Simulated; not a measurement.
# P2K4Be, r2SCAN: a self-consistent calculation at fixed positions

Program: an electronic-structure code (development build), plane waves with its own PAW datasets. The cell is strained, with displaced atoms. It was generated, and needn't be a real material.

## Input

Lengths are in Å, energies in eV and positions fractional. Keys for the starting density, mixing and convergence are left out.

```yaml
crystal:
  lattice:
    - [5.710896, -0.106222, 0.025484]
    - [-2.947439, 5.087525, 0.019016]
    - [0.099531, -3.301297, 8.563973]
  atoms:
    - { symbol: P, position: [0.085137, 0.13672, 0.207726] }
    - { symbol: P, position: [0.92346, 0.862188, 0.750587] }
    - { symbol: K, position: [0.357123, 0.759923, 0.138834] }
    - { symbol: K, position: [0.63189, 0.252229, 0.878563] }
    - { symbol: K, position: [0.283288, 0.445329, 0.631362] }
    - { symbol: K, position: [0.756913, 0.557178, 0.362901] }
    - { symbol: Be, position: [0.998024, 0.00202, 0.02867] }
kpoints:
  mp_grid: { grid: [4, 4, 2], shift: [0.5, 0.0, 0.0] }
magnetization:
  spin_polarized: false
scf:
  occupations: { method: fermi_dirac, width: 0.0196 }
  lower_state_search: "off"
hamiltonian:
  pseudopotentials: { kind: paw }
  xc: r2scan
basis:
  ecutwfc: 500
```

## Result

- Free energy: -7782.1454 eV per cell, -1111.7351 eV per atom (its zero depends on the PAW datasets)
- Energy extrapolated to zero smearing: -7782.1454 eV per cell
- Valence electrons: 48
- k-points at the start of the run: 16
- Spin: not polarised

Electrons near each atom are the smooth valence density's integral over a sphere (radii in Å: P 1.39, K 1.40, Be 1.31). The spheres may overlap, only waves up to 11 Å⁻¹ are summed, and the values aren't ionic charges.

| Atom | Electrons |
|---|---|
| P 1 | 4.79 |
| P 2 | 4.25 |
| K 3 | 7.83 |
| K 4 | 7.82 |
| K 5 | 7.83 |
| K 6 | 7.82 |
| Be 7 | 2.61 |

Long-wave Fourier components of the smooth valence density, as the integral over the cell of the density times exp(-iG·r), in electrons:

| h k l | d, Å | Re | Im |
|---|---|---|---|
| 0 0 1 | 8.584 | 3.25 | -0.75 |
| 1 -1 0 | 4.950 | 3.53 | -1.62 |
| 0 1 -1 | 4.926 | 2.83 | -0.85 |
| 1 0 0 | 4.815 | -2.21 | -0.35 |
| 0 1 0 | 4.707 | -6.42 | 0.01 |
| 1 -1 1 | 4.700 | -9.19 | 1.34 |
| 1 0 -1 | 4.548 | -2.33 | 1.07 |
| 0 0 2 | 4.292 | -7.64 | -2.15 |
| 1 -1 -1 | 3.968 | -7.63 | -1.71 |
| 0 1 -2 | 3.940 | -8.33 | -0.08 |
| 1 0 1 | 3.920 | -3.79 | -1.31 |
| 0 1 1 | 3.623 | 16.4 | -1.47 |
| 1 -1 2 | 3.607 | 14.5 | -2.43 |
| 1 0 -2 | 3.521 | 17.7 | 0.84 |

This state isn't known to be the ground state.
